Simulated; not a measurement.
# Eu4Zn4As6, PBE: a self-consistent calculation at fixed positions

Program: an electronic-structure code (development build), plane waves with its own PAW datasets. The cell is disordered. It was generated, and needn't be a real material.

## Input

Lengths are in Å, energies in eV and positions fractional. Keys for the starting density, mixing and convergence are left out.

```yaml
crystal:
  lattice:
    - [6.542048, -0.158859, -0.574451]
    - [0.556262, 6.272325, 0.374231]
    - [-1.08539, -1.023397, 8.108272]
  atoms:
    - { symbol: Eu, position: [0.192393, 0.645505, 0.2635] }
    - { symbol: Eu, position: [0.929729, 0.743508, 0.587324] }
    - { symbol: Eu, position: [0.857394, 0.448736, 0.913092] }
    - { symbol: Eu, position: [0.362582, 0.686496, 0.89309] }
    - { symbol: Zn, position: [0.719674, 0.141783, 0.12448] }
    - { symbol: Zn, position: [0.140204, 0.241428, 0.545922] }
    - { symbol: Zn, position: [0.294393, 0.241308, 0.987862] }
    - { symbol: Zn, position: [0.494898, 0.911906, 0.493693] }
    - { symbol: As, position: [0.011542, 0.977091, 0.987355] }
    - { symbol: As, position: [0.668715, 0.787032, 0.210532] }
    - { symbol: As, position: [0.651507, 0.991116, 0.798991] }
    - { symbol: As, position: [0.686066, 0.442631, 0.331595] }
    - { symbol: As, position: [0.38488, 0.202917, 0.299929] }
    - { symbol: As, position: [0.628047, 0.279017, 0.582868] }
kpoints:
  mp_grid: { grid: [3, 3, 3], shift: [0.5, 0.0, 0.0] }
magnetization:
  spin_polarized: false
scf:
  occupations: { method: fermi_dirac }
  lower_state_search: "off"
hamiltonian:
  pseudopotentials: { kind: paw }
  xc: pbe
basis:
  ecutwfc: 420
```

## Result

- Free energy: -77454.1061 eV per cell, -5532.4361 eV per atom (its zero depends on the PAW datasets)
- Energy extrapolated to zero smearing: -77452.4173 eV per cell
- Valence electrons: 206
- k-points at the start of the run: 14
- Spin: not polarised

Electrons near each atom are the smooth valence density's integral over a sphere (radii in Å: Eu 1.40, Zn 1.40, As 1.40). The spheres may overlap, only waves up to 11 Å⁻¹ are summed, and the values aren't ionic charges.

| Atom | Electrons |
|---|---|
| Eu 1 | 14.77 |
| Eu 2 | 14.79 |
| Eu 3 | 14.81 |
| Eu 4 | 14.79 |
| Zn 5 | 11.36 |
| Zn 6 | 10.91 |
| Zn 7 | 11.23 |
| Zn 8 | 11.39 |
| As 9 | 14.11 |
| As 10 | 14.11 |
| As 11 | 14.12 |
| As 12 | 14.21 |
| As 13 | 14.15 |
| As 14 | 14.13 |

Long-wave Fourier components of the smooth valence density, as its integral over the cell times exp(-iG·r), in electrons:

| h k l | d, Å | Re | Im |
|---|---|---|---|
| 0 0 1 | 8.036 | 6.23 | -11.8 |
| 1 0 0 | 6.411 | -16.9 | 19.4 |
| 0 1 0 | 6.284 | 7.28 | -4.91 |
| 1 0 -1 | 5.622 | 17.8 | -17.4 |
| 0 1 -1 | 5.116 | 7.60 | -5.16 |
| 0 1 1 | 4.799 | 4.42 | 13.2 |
| 1 1 0 | 4.588 | -9.68 | 15.3 |
| 1 0 1 | 4.565 | 5.86 | 9.04 |
| 1 -1 0 | 4.393 | -10.3 | -8.24 |
| 1 1 -1 | 4.376 | 14.6 | -5.51 |
| 1 -1 -1 | 4.025 | 13.4 | 29.0 |
| 0 0 2 | 4.018 | 11.2 | 10.8 |
| 1 0 -2 | 3.782 | 6.80 | 0.57 |
| 1 -1 1 | 3.705 | -4.80 | 13.2 |

This state isn't known to be the ground state.
